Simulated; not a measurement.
# MnSe, HSE06: a self-consistent calculation at fixed positions

Program: an electronic-structure code (development build), plane waves with its own PAW datasets. The cell matches entry 9008855 of the Crystallography Open Database, at 0.970 times its volume per atom.

## Input

Lengths are in Å, energies in eV and positions fractional. Keys for the starting density, mixing and convergence are left out.

```yaml
crystal:
  lattice:
    - [0.0, 2.88100596, 2.88100596]
    - [2.88100596, 0.0, 2.88100596]
    - [2.88100596, 2.88100596, 0.0]
  atoms:
    - { symbol: Mn, position: [0.0, 0.0, 0.0], spin: 4.5 }
    - { symbol: Se, position: [0.25, 0.25, 0.25] }
kpoints:
  mp_grid: { grid: [5, 5, 5], shift: [0, 0, 0] }
magnetization:
  spin_polarized: true
scf:
  occupations: { method: fermi_dirac }
hamiltonian:
  pseudopotentials: { kind: paw }
  xc: hse06
basis:
  ecutwfc: 420
```

## Result

- Free energy: -9370.4832 eV per cell, -4685.2416 eV per atom (its zero depends on the PAW datasets)
- Energy extrapolated to zero smearing: -9370.4832 eV per cell
- Valence electrons: 31
- k-points at the start of the run: 10
- Spin: collinear
- Total spin moment of the cell: about 5.0 μB

Electrons near each atom are the smooth valence density's integral over a sphere (radii in Å: Mn 1.40, Se 1.40). The spheres may overlap, only waves up to 11 Å⁻¹ are summed, and the values aren't ionic charges. The spin moments are the program's own, from other spheres that don't overlap.

| Atom | Electrons | Spin moment, μB |
|---|---|---|
| Mn 1 | 14.04 | 4.40 |
| Se 2 | 15.29 | 0.06 |

Long-wave Fourier components of the smooth valence density, as its integral over the cell times exp(-iG·r), in electrons:

| h k l | d, Å | Re | Im |
|---|---|---|---|
| 0 0 1 | 3.327 | 10.9 | -11.7 |
| 0 1 0 | 3.327 | 10.9 | -11.7 |
| 1 0 0 | 3.327 | 10.9 | -11.7 |
| 1 1 1 | 3.327 | 10.9 | 11.7 |
| 0 1 1 | 2.881 | -0.56 | 0.00 |
| 1 0 1 | 2.881 | -0.56 | 0.00 |
| 1 1 0 | 2.881 | -0.56 | 0.00 |
| 0 1 -1 | 2.037 | 15.6 | 0.00 |
| 1 0 -1 | 2.037 | 15.6 | 0.00 |
| 1 1 2 | 2.037 | 15.6 | 0.00 |
| 1 2 1 | 2.037 | 15.6 | 0.00 |
| 1 -1 0 | 2.037 | 15.6 | 0.00 |
| 2 1 1 | 2.037 | 15.6 | 0.00 |
| 0 1 2 | 1.737 | 6.47 | 6.62 |

This state isn't known to be the ground state.
